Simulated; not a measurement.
# Pb4Te4Pd5Au, a composed functional: a self-consistent calculation at fixed positions

Program: an electronic-structure code (development build), plane waves with its own PAW datasets. The cell is a crystal's, with a point defect. It was generated, and needn't be a real material.

## Input

Lengths are in Å, energies in eV and positions fractional. Keys for the starting density, mixing and convergence are left out.

```yaml
crystal:
  lattice:
    - [8.614898, -0.001858, -0.061394]
    - [-0.001283, 5.957534, 0.016541]
    - [-0.045104, 0.017598, 6.362325]
  atoms:
    - { symbol: Pb, position: [0.240392, 0.743087, 0.802623] }
    - { symbol: Pb, position: [0.750735, 0.268014, 0.183718] }
    - { symbol: Pb, position: [0.24049, 0.228418, 0.243336] }
    - { symbol: Pb, position: [0.723395, 0.736247, 0.762758] }
    - { symbol: Te, position: [0.955143, 0.245816, 0.674238] }
    - { symbol: Te, position: [0.54315, 0.255327, 0.650707] }
    - { symbol: Te, position: [0.442149, 0.773765, 0.327863] }
    - { symbol: Te, position: [0.018181, 0.776076, 0.348013] }
    - { symbol: Pd, position: [0.245932, 0.237277, 0.773778] }
    - { symbol: Pd, position: [0.764086, 0.755938, 0.209995] }
    - { symbol: Pd, position: [0.006058, 0.983366, 0.990649] }
    - { symbol: Pd, position: [0.495898, 0.494553, 0.989739] }
    - { symbol: Pd, position: [0.49778, 0.992885, 0.013988] }
    - { symbol: Au, position: [0.99901, 0.522085, 0.986438] }
kpoints:
  mp_grid: { grid: [2, 3, 3], shift: [0.5, 0.5, 0.5] }
magnetization:
  spin_polarized: false
scf:
  occupations: { method: fermi_dirac }
  lower_state_search: "off"
hamiltonian:
  pseudopotentials: { kind: paw }
  xc: { exchange: { b88: 0.85, rpw86: 0.15 }, correlation: lda }
basis:
  ecutwfc: 420
```

## Result

- Free energy: -124995.7065 eV per cell, -8928.2648 eV per atom (its zero depends on the PAW datasets)
- Energy extrapolated to zero smearing: -124995.6184 eV per cell
- Valence electrons: 229
- k-points at the start of the run: 9
- Spin: not polarised

Electrons near each atom are the smooth valence density's integral over a sphere (radii in Å: Pb 1.40, Te 1.40, Pd 1.40, Au 1.40). The spheres may overlap, only waves up to 11 Å⁻¹ are summed, and the values aren't ionic charges.

| Atom | Electrons |
|---|---|
| Pb 1 | 12.07 |
| Pb 2 | 12.02 |
| Pb 3 | 11.98 |
| Pb 4 | 12.01 |
| Te 5 | 14.28 |
| Te 6 | 14.19 |
| Te 7 | 14.25 |
| Te 8 | 14.35 |
| Pd 9 | 17.38 |
| Pd 10 | 17.52 |
| Pd 11 | 17.52 |
| Pd 12 | 17.40 |
| Pd 13 | 17.47 |
| Au 14 | 18.06 |

Long-wave Fourier components of the smooth valence density, as its integral over the cell times exp(-iG·r), in electrons:

| h k l | d, Å | Re | Im |
|---|---|---|---|
| 1 0 0 | 8.614 | 2.99 | -0.29 |
| 0 0 1 | 6.362 | 52.8 | 2.71 |
| 0 1 0 | 5.957 | 4.23 | 3.99 |
| 1 0 -1 | 5.153 | -16.5 | 0.13 |
| 1 0 1 | 5.083 | 18.3 | 1.96 |
| 1 -1 0 | 4.901 | 18.0 | -8.63 |
| 1 1 0 | 4.899 | -16.2 | -1.67 |
| 0 1 1 | 4.361 | 28.1 | -1.97 |
| 0 1 -1 | 4.337 | -33.0 | 11.7 |
| 2 0 0 | 4.307 | 31.5 | 1.96 |
| 1 -1 -1 | 3.906 | 7.96 | -2.48 |
| 1 1 -1 | 3.888 | -7.73 | -2.88 |
| 1 1 1 | 3.875 | -5.07 | 3.14 |
| 1 -1 1 | 3.859 | 1.64 | 0.28 |

This state isn't known to be the ground state.
